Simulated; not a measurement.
# B, r2SCAN: a self-consistent calculation at fixed positions

Program: an electronic-structure code (development build), plane waves with its own PAW datasets. The system is an isolated atom, molecule or cluster in a periodic box.

## Input

Lengths are in Å, energies in eV and positions fractional. Keys for the starting density, mixing and convergence are left out.

```yaml
crystal:
  lattice:
    - [8.160999, 0.0, 0.0]
    - [0.0, 7.8602, 0.0]
    - [0.0, 0.0, 7.906822]
  atoms:
    - { symbol: B, position: [0.5, 0.5, 0.5], spin: 1.0 }
kpoints:
  mp_grid: { grid: [1, 1, 1], shift: [0.0, 0.0, 0.0] }
magnetization:
  spin_polarized: true
scf:
  occupations: { method: fermi_dirac, width: 0.0558 }
hamiltonian:
  pseudopotentials: { kind: paw }
  xc: r2scan
basis:
  ecutwfc: 500
```

## Result

- Free energy: -150.3612 eV per cell, -150.3612 eV per atom (its zero depends on the PAW datasets)
- Energy extrapolated to zero smearing: -150.3612 eV per cell
- Valence electrons: 3
- k-points at the start of the run: 1 (the crystal's symmetry wasn't imposed)
- Spin: collinear
- Total spin moment of the cell: about 1.0 μB

Electrons near each atom are the smooth valence density's integral over a sphere (radii in Å: B 1.15). The spheres may overlap, only waves up to 11 Å⁻¹ are summed, and the values aren't ionic charges. The spin moments are the program's own, from other spheres that don't overlap.

| Atom | Electrons | Spin moment, μB |
|---|---|---|
| B 1 | 1.89 | 1.00 |

Long-wave Fourier components of the smooth valence density, as its integral over the cell times exp(-iG·r), in electrons:

| h k l | d, Å | Re | Im |
|---|---|---|---|
| 1 0 0 | 8.161 | -2.58 | 0.00 |
| 0 0 1 | 7.907 | -2.60 | 0.00 |
| 0 1 0 | 7.860 | -2.60 | 0.00 |
| 1 0 1 | 5.679 | 2.36 | 0.00 |
| 1 0 -1 | 5.679 | 2.14 | 0.00 |
| 1 1 0 | 5.661 | 2.35 | 0.00 |
| 1 -1 0 | 5.661 | 2.15 | 0.00 |
| 0 1 1 | 5.574 | 2.18 | 0.00 |
| 0 1 -1 | 5.574 | 2.34 | 0.00 |
| 1 1 1 | 4.603 | -2.08 | 0.00 |
| 1 1 -1 | 4.603 | -2.03 | 0.00 |
| 1 -1 1 | 4.603 | -2.04 | 0.00 |
| 1 -1 -1 | 4.603 | -1.72 | 0.00 |
| 2 0 0 | 4.080 | 1.69 | 0.00 |

This state isn't known to be the ground state.
